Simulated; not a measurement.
# Sc4Ge8, r2SCAN: a self-consistent calculation at fixed positions

Program: an electronic-structure code (development build), plane waves with its own PAW datasets. The cell is a known structure type with other elements put in, at an estimated volume. It was generated, and needn't be a real material.

## Input

Lengths are in Å, energies in eV and positions fractional. Keys for the starting density, mixing and convergence are left out.

```yaml
crystal:
  lattice:
    - [0.0, 3.924023, 0.0]
    - [3.924023, 0.0, 0.0]
    - [1.962012, 1.962012, -14.386695]
  atoms:
    - { symbol: Sc, position: [0.4516, 0.2016, 0.5968] }
    - { symbol: Sc, position: [0.2016, 0.4516, 0.0968] }
    - { symbol: Sc, position: [0.5484, 0.7984, 0.4032] }
    - { symbol: Sc, position: [0.7984, 0.5484, 0.9032] }
    - { symbol: Ge, position: [0.2832, 0.0332, 0.9336] }
    - { symbol: Ge, position: [0.0332, 0.2832, 0.4336] }
    - { symbol: Ge, position: [0.7168, 0.9668, 0.0664] }
    - { symbol: Ge, position: [0.9668, 0.7168, 0.5664] }
    - { symbol: Ge, position: [0.625, 0.375, 0.25] }
    - { symbol: Ge, position: [0.375, 0.625, 0.75] }
    - { symbol: Ge, position: [0.875, 0.125, 0.75] }
    - { symbol: Ge, position: [0.125, 0.875, 0.25] }
kpoints:
  mp_grid: { grid: [5, 5, 2], shift: [0.0, 0.0, 0.5] }
magnetization:
  spin_polarized: false
scf:
  occupations: { method: cold, width: 0.0297 }
  lower_state_search: "off"
hamiltonian:
  pseudopotentials: { kind: paw }
  xc: r2scan
basis:
  ecutwfc: 500
```

## Result

- Free energy: -42992.2111 eV per cell, -3582.6843 eV per atom (its zero depends on the PAW datasets)
- Energy extrapolated to zero smearing: -42992.2109 eV per cell
- Valence electrons: 156
- k-points at the start of the run: 15
- Spin: not polarised

Electrons near each atom are the smooth valence density's integral over a sphere (radii in Å: Sc 1.40, Ge 1.40). The spheres may overlap, only waves up to 11 Å⁻¹ are summed, and the values aren't ionic charges.

| Atom | Electrons |
|---|---|
| Sc 1 | 9.53 |
| Sc 2 | 9.53 |
| Sc 3 | 9.53 |
| Sc 4 | 9.53 |
| Ge 5 | 13.01 |
| Ge 6 | 13.01 |
| Ge 7 | 13.01 |
| Ge 8 | 13.01 |
| Ge 9 | 12.89 |
| Ge 10 | 12.89 |
| Ge 11 | 12.86 |
| Ge 12 | 12.86 |

Long-wave Fourier components of the smooth valence density, as the integral over the cell of the density times exp(-iG·r), in electrons:

| h k l | d, Å | Re | Im |
|---|---|---|---|
| 0 0 2 | 7.193 | -3.41 | 0.00 |
| 0 1 0 | 3.888 | 6.95 | 0.00 |
| 0 1 1 | 3.888 | 6.96 | 0.00 |
| 1 0 0 | 3.888 | 6.95 | 0.00 |
| 1 0 1 | 3.888 | -6.96 | 0.00 |
| 0 1 2 | 3.632 | 9.38 | 0.00 |
| 1 0 2 | 3.632 | 9.38 | 0.00 |
| 0 1 -1 | 3.632 | 9.39 | 0.00 |
| 1 0 -1 | 3.632 | -9.39 | 0.00 |
| 0 0 4 | 3.597 | 16.2 | 0.00 |
| 0 1 3 | 3.242 | 5.39 | 0.00 |
| 0 1 -2 | 3.242 | 5.39 | 0.00 |
| 1 0 3 | 3.242 | -5.39 | 0.00 |
| 1 0 -2 | 3.242 | 5.39 | 0.00 |

This state isn't known to be the ground state.
